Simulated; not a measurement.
# Se2CrAg, r2SCAN0: a self-consistent calculation at fixed positions

Program: an electronic-structure code (development build), plane waves with its own PAW datasets. The cell is a known structure type with other elements put in, at an estimated volume. It was generated, and needn't be a real material.

## Input

Lengths are in Å, energies in eV and positions fractional. Keys for the starting density, mixing and convergence are left out.

```yaml
crystal:
  lattice:
    - [3.809585, 0.0, 0.0]
    - [-1.904792, 3.2992, 0.0]
    - [-1.904792, 1.099733, 6.714453]
  atoms:
    - { symbol: Se, position: [0.0, 0.0, 0.0] }
    - { symbol: Se, position: [0.13, 0.87, 0.39] }
    - { symbol: Cr, position: [0.74, 0.26, 0.22], spin: 3.0 }
    - { symbol: Ag, position: [0.26, 0.74, 0.78] }
kpoints:
  mp_grid: { grid: [3, 3, 2], shift: [0, 0, 0] }
magnetization:
  spin_polarized: true
scf:
  occupations: { method: fermi_dirac }
hamiltonian:
  pseudopotentials: { kind: paw }
  xc: r2scan0
basis:
  ecutwfc: 500
```

## Result

The hybrid ran on the mesh above. Its free energy and density were then corrected to a 6×6×3 mesh, by adding the change that an r2SCAN run showed between the two meshes.

- Free energy: -21940.2468 eV per cell, -5485.0617 eV per atom (its zero depends on the PAW datasets)
- Valence electrons: 65
- k-points at the start of the run: 8
- Spin: collinear
- Total spin moment of the cell: about 3.0 μB

Electrons near each atom are the smooth valence density's integral over a sphere (radii in Å: Se 1.40, Cr 1.40, Ag 1.40). The spheres may overlap, only waves up to 11 Å⁻¹ are summed, and the values aren't ionic charges. The spin moments are the program's own, from other spheres that don't overlap.

| Atom | Electrons | Spin moment, μB |
|---|---|---|
| Se 1 | 15.33 | -0.20 |
| Se 2 | 15.28 | -0.28 |
| Cr 3 | 13.23 | 3.33 |
| Ag 4 | 18.09 | -0.05 |

Long-wave Fourier components of the smooth valence density, as its integral over the cell times exp(-iG·r), in electrons:

| h k l | d, Å | Re | Im |
|---|---|---|---|
| 0 0 1 | 6.715 | 8.97 | -4.73 |
| 0 0 2 | 3.357 | -8.08 | 12.8 |
| 0 1 0 | 3.256 | 17.9 | 11.9 |
| 1 -1 -1 | 3.256 | 17.9 | 11.9 |
| 1 0 0 | 3.256 | 17.9 | -11.9 |
| 0 1 1 | 3.135 | -12.0 | -10.7 |
| 1 0 -1 | 3.135 | -12.0 | 10.7 |
| 1 -1 0 | 3.135 | -12.0 | -10.7 |
| 0 1 -1 | 2.760 | 20.2 | -0.50 |
| 1 0 1 | 2.760 | 20.2 | 0.50 |
| 1 -1 -2 | 2.760 | 20.2 | -0.50 |
| 0 1 2 | 2.553 | -2.01 | 5.20 |
| 1 0 -2 | 2.553 | -2.01 | -5.20 |
| 1 -1 1 | 2.553 | -2.01 | 5.19 |

This state isn't known to be the ground state.
